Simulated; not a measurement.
# S2O6, PBE: a self-consistent calculation at fixed positions

Program: an electronic-structure code (development build), plane waves with its own PAW datasets. The cell is a known structure type with other elements put in, at an estimated volume. It was generated, and needn't be a real material.

## Input

Lengths are in Å, energies in eV and positions fractional. Keys for the starting density, mixing and convergence are left out.

```yaml
crystal:
  lattice:
    - [2.579748, 4.468253, 0.0]
    - [-2.579748, 4.468253, 0.0]
    - [0.0, 0.0, 4.76785]
  atoms:
    - { symbol: S, position: [0.3333, 0.3334, 0.25] }
    - { symbol: S, position: [0.6666, 0.6667, 0.75] }
    - { symbol: O, position: [0.3333, 0.6667, 0.0] }
    - { symbol: O, position: [0.3333, 0.0, 0.5] }
    - { symbol: O, position: [0.0, 0.3333, 0.0] }
    - { symbol: O, position: [0.6667, 0.3333, 0.5] }
    - { symbol: O, position: [0.6667, 0.0, 0.0] }
    - { symbol: O, position: [0.0, 0.6667, 0.5] }
kpoints:
  mp_grid: { grid: [4, 4, 4], shift: [0.0, 0.0, 0.5] }
magnetization:
  spin_polarized: false
scf:
  occupations: { method: fermi_dirac }
  lower_state_search: "off"
hamiltonian:
  pseudopotentials: { kind: paw }
  xc: pbe
basis:
  ecutwfc: 420
```

## Result

- Free energy: -5187.0049 eV per cell, -648.3756 eV per atom (its zero depends on the PAW datasets)
- Energy extrapolated to zero smearing: -5186.7990 eV per cell
- Valence electrons: 48
- k-points at the start of the run: 20
- Spin: not polarised

Electrons near each atom are the smooth valence density's integral over a sphere (radii in Å: S 1.32, O 0.95). The spheres may overlap, only waves up to 11 Å⁻¹ are summed, and the values aren't ionic charges.

| Atom | Electrons |
|---|---|
| S 1 | 4.92 |
| S 2 | 4.92 |
| O 3 | 5.29 |
| O 4 | 5.29 |
| O 5 | 5.29 |
| O 6 | 5.29 |
| O 7 | 5.29 |
| O 8 | 5.29 |

Long-wave Fourier components of the smooth valence density, as its integral over the cell times exp(-iG·r), in electrons:

| h k l | d, Å | Re | Im |
|---|---|---|---|
| 0 1 0 | 4.468 | -3.62 | 0.00 |
| 1 0 0 | 4.468 | -3.62 | 0.00 |
| 1 1 0 | 4.468 | -3.62 | 0.00 |
| 0 1 1 | 3.260 | -4.33 | 0.00 |
| 0 1 -1 | 3.260 | 4.33 | 0.00 |
| 1 0 1 | 3.260 | -4.33 | 0.00 |
| 1 0 -1 | 3.260 | 4.33 | 0.00 |
| 1 1 1 | 3.260 | 4.33 | 0.00 |
| 1 1 -1 | 3.260 | -4.33 | 0.00 |
| 1 -1 0 | 2.580 | -8.08 | 0.00 |
| 1 2 0 | 2.580 | -8.08 | 0.00 |
| 2 1 0 | 2.580 | -8.08 | 0.00 |
| 0 0 2 | 2.384 | 18.5 | 0.00 |
| 1 -1 1 | 2.269 | 0.00 | 17.6 |

This state isn't known to be the ground state.
